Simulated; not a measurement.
# B4Ir4Ca2, PBE: a self-consistent calculation at fixed positions

Program: an electronic-structure code (development build), plane waves with its own PAW datasets. The cell is strained, with displaced atoms. It was generated, and needn't be a real material.

## Input

Lengths are in Å, energies in eV and positions fractional. Keys for the starting density, mixing and convergence are left out.

```yaml
crystal:
  lattice:
    - [-0.012741, 4.470305, 2.841757]
    - [-0.001924, -4.468787, 2.839366]
    - [5.200716, -0.007026, -2.853945]
  atoms:
    - { symbol: B, position: [0.344798, 0.670708, 0.954571] }
    - { symbol: B, position: [0.678419, 0.30831, 0.96294] }
    - { symbol: B, position: [0.418353, 0.541935, 0.495079] }
    - { symbol: B, position: [0.073876, 0.955037, 0.500124] }
    - { symbol: Ir, position: [0.398941, 0.384301, 0.801808] }
    - { symbol: Ir, position: [0.623887, 0.644943, 0.240628] }
    - { symbol: Ir, position: [0.315438, 0.880767, 0.694889] }
    - { symbol: Ir, position: [0.115471, 0.628162, 0.272547] }
    - { symbol: Ca, position: [0.993078, 0.972993, 0.977267] }
    - { symbol: Ca, position: [0.743983, 0.211373, 0.471429] }
kpoints:
  mp_grid: { grid: [4, 4, 4], shift: [0.0, 0.5, 0.0] }
magnetization:
  spin_polarized: false
scf:
  occupations: { method: fermi_dirac }
  lower_state_search: "off"
hamiltonian:
  pseudopotentials: { kind: paw }
  xc: pbe
basis:
  ecutwfc: 420
```

## Result

- Free energy: -51995.2171 eV per cell, -5199.5217 eV per atom (its zero depends on the PAW datasets)
- Energy extrapolated to zero smearing: -51995.1847 eV per cell
- Valence electrons: 100
- k-points at the start of the run: 32
- Spin: not polarised

Electrons near each atom are the smooth valence density's integral over a sphere (radii in Å: B 1.15, Ir 1.40, Ca 1.40). The spheres may overlap, only waves up to 11 Å⁻¹ are summed, and the values aren't ionic charges.

| Atom | Electrons |
|---|---|
| B 1 | 3.89 |
| B 2 | 3.73 |
| B 3 | 3.07 |
| B 4 | 4.19 |
| Ir 5 | 17.51 |
| Ir 6 | 16.85 |
| Ir 7 | 17.33 |
| Ir 8 | 16.86 |
| Ca 9 | 8.63 |
| Ca 10 | 8.68 |

Long-wave Fourier components of the smooth valence density, as the integral over the cell of the density times exp(-iG·r), in electrons:

| h k l | d, Å | Re | Im |
|---|---|---|---|
| 0 0 1 | 5.193 | -1.54 | -0.59 |
| 1 -1 0 | 4.470 | 1.70 | -4.84 |
| 1 0 -1 | 4.364 | -18.6 | 13.2 |
| 0 1 -1 | 4.357 | -19.9 | -16.6 |
| 0 1 0 | 4.347 | -9.99 | 15.1 |
| 1 0 0 | 4.345 | -10.2 | -13.3 |
| 1 -1 -1 | 3.392 | 10.9 | -2.78 |
| 1 -1 1 | 3.384 | 23.0 | 1.96 |
| 1 1 -1 | 2.841 | -0.06 | -3.09 |
| 1 0 -2 | 2.815 | 14.1 | 13.4 |
| 0 1 -2 | 2.811 | 9.25 | -8.67 |
| 0 1 1 | 2.803 | 11.7 | 12.7 |
| 1 0 1 | 2.800 | 16.2 | -11.7 |
| 0 0 2 | 2.597 | -16.3 | 5.51 |

This state isn't known to be the ground state.
